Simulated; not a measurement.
# PrZrO3, PBE0: a self-consistent calculation at fixed positions

Program: an electronic-structure code (development build), plane waves with its own PAW datasets. The cell is a known structure type with other elements put in, at an estimated volume. It was generated, and needn't be a real material.

## Input

Lengths are in Å, energies in eV and positions fractional. Keys for the starting density, mixing and convergence are left out.

```yaml
crystal:
  lattice:
    - [4.053279, 0.0, 0.0]
    - [0.0, 4.053279, 0.0]
    - [0.0, 0.0, 4.053279]
  atoms:
    - { symbol: Pr, position: [0.0, 0.0, 0.0], spin: 2.0 }
    - { symbol: Zr, position: [0.5, 0.5, 0.5], spin: 0.0 }
    - { symbol: O, position: [0.5, 0.5, 0.0], spin: 0.0 }
    - { symbol: O, position: [0.0, 0.5, 0.5], spin: 0.0 }
    - { symbol: O, position: [0.5, 0.0, 0.5], spin: 0.0 }
kpoints:
  mp_grid: { grid: [3, 3, 3], shift: [0, 0, 0] }
magnetization:
  spin_polarized: true
scf:
  occupations: { method: gaussian, width: 0.0171 }
hamiltonian:
  pseudopotentials: { kind: paw }
  xc: pbe0
basis:
  ecutwfc: 420
```

## Result

The hybrid ran on the mesh above. Its free energy and density were then corrected to a 5×5×5 mesh, by adding the change that a PBE run showed between the two meshes.

- Free energy: -12832.3812 eV per cell, -2566.4762 eV per atom (its zero depends on the PAW datasets)
- Valence electrons: 43
- Spin: collinear
- Total spin moment of the cell: about 3.1 μB

Electrons near each atom are the smooth valence density's integral over a sphere (radii in Å: Pr 1.40, Zr 1.40, O 0.95). The spheres may overlap, only waves up to 11 Å⁻¹ are summed, and the values aren't ionic charges. The spin moments are the program's own, from other spheres that don't overlap.

| Atom | Electrons | Spin moment, μB |
|---|---|---|
| Pr 1 | 10.49 | 2.67 |
| Zr 2 | 10.88 | 0.07 |
| O 3 | 5.83 | -0.02 |
| O 4 | 5.83 | -0.02 |
| O 5 | 5.83 | -0.02 |

Long-wave Fourier components of the smooth valence density, as its integral over the cell times exp(-iG·r), in electrons:

| h k l | d, Å | Re | Im |
|---|---|---|---|
| 0 0 1 | 4.053 | -5.03 | 0.00 |
| 0 1 0 | 4.053 | -5.03 | 0.00 |
| 1 0 0 | 4.053 | -5.03 | 0.00 |
| 0 1 1 | 2.866 | 6.63 | 0.00 |
| 0 1 -1 | 2.866 | 6.62 | 0.00 |
| 1 0 1 | 2.866 | 6.63 | 0.00 |
| 1 0 -1 | 2.866 | 6.62 | 0.00 |
| 1 1 0 | 2.866 | 6.62 | 0.00 |
| 1 -1 0 | 2.866 | 6.63 | 0.00 |
| 1 1 1 | 2.340 | 10.8 | 0.00 |
| 1 1 -1 | 2.340 | 10.8 | 0.00 |
| 1 -1 1 | 2.340 | 10.8 | 0.00 |
| 1 -1 -1 | 2.340 | 10.8 | 0.00 |
| 0 0 2 | 2.027 | 15.4 | 0.00 |

This state isn't known to be the ground state. A hybrid can settle in a wrong state on a partly filled d or f shell, so these values are doubtful.
